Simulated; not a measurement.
# Co2Sb2O4Cl2, PBE with spin-orbit coupling: a self-consistent calculation at fixed positions

Program: an electronic-structure code (development build), plane waves with its own PAW datasets. The cell is a known structure type with other elements put in, at an estimated volume. It was generated, and needn't be a real material.

## Input

Lengths are in Å, energies in eV and positions fractional. Keys for the starting density, mixing and convergence are left out.

```yaml
crystal:
  lattice:
    - [5.153896, 0.0, 0.0]
    - [2.576948, -5.631756, 0.0]
    - [0.0, 0.0, -5.01132]
  atoms:
    - { symbol: Co, position: [0.3812, 0.2376, 0.75] }
    - { symbol: Co, position: [0.6188, 0.7624, 0.25] }
    - { symbol: Sb, position: [0.0795, 0.841, 0.75] }
    - { symbol: Sb, position: [0.9205, 0.159, 0.25] }
    - { symbol: O, position: [0.2183, 0.0, 0.0] }
    - { symbol: O, position: [0.7817, 0.0, 0.5] }
    - { symbol: O, position: [0.7817, 0.0, 0.0] }
    - { symbol: O, position: [0.2183, 0.0, 0.5] }
    - { symbol: Cl, position: [0.7458, 0.5084, 0.75] }
    - { symbol: Cl, position: [0.2542, 0.4916, 0.25] }
kpoints:
  mp_grid: { grid: [4, 3, 4], shift: [0.5, 0.5, 0.0] }
magnetization:
  noncollinear: true
  spin_orbit: true
scf:
  occupations: { method: cold, width: 0.0188 }
hamiltonian:
  pseudopotentials: { kind: paw_fr }
  xc: pbe
basis:
  ecutwfc: 420
```

## Result

- Free energy: -27646.2855 eV per cell, -2764.6285 eV per atom (its zero depends on the PAW datasets)
- Energy extrapolated to zero smearing: -27646.2858 eV per cell
- Valence electrons: 102
- k-points at the start of the run: 18
- Spin: spinor wavefunctions, with every site's spin moment under 0.01 μB

Electrons near each atom are the smooth valence density's integral over a sphere (radii in Å: Co 1.39, Sb 1.40, O 0.95, Cl 1.28). The spheres may overlap, only waves up to 11 Å⁻¹ are summed, and the values aren't ionic charges.

| Atom | Electrons |
|---|---|
| Co 1 | 15.84 |
| Co 2 | 15.84 |
| Sb 3 | 14.14 |
| Sb 4 | 14.14 |
| O 5 | 5.85 |
| O 6 | 5.85 |
| O 7 | 5.85 |
| O 8 | 5.85 |
| Cl 9 | 6.17 |
| Cl 10 | 6.17 |

Long-wave Fourier components of the smooth valence density, as its integral over the cell times exp(-iG·r), in electrons:

| h k l | d, Å | Re | Im |
|---|---|---|---|
| 0 1 0 | 5.632 | 26.3 | 0.00 |
| 1 0 0 | 4.687 | 2.58 | 0.00 |
| 1 1 0 | 4.687 | 2.58 | 0.00 |
| 0 1 1 | 3.744 | 9.56 | 0.00 |
| 0 1 -1 | 3.744 | -9.56 | 0.00 |
| 1 0 1 | 3.423 | 19.2 | 0.00 |
| 1 0 -1 | 3.423 | -19.2 | 0.00 |
| 1 1 1 | 3.423 | -19.2 | 0.00 |
| 1 1 -1 | 3.423 | 19.2 | 0.00 |
| 1 2 0 | 3.035 | 20.7 | 0.00 |
| 1 -1 0 | 3.035 | 20.7 | 0.00 |
| 0 2 0 | 2.816 | -7.44 | 0.00 |
| 1 2 1 | 2.596 | -39.2 | 0.00 |
| 1 2 -1 | 2.596 | 39.2 | 0.00 |

A later search on this cell and these settings reached a state 297 meV per atom lower, so the state above isn't the ground state.
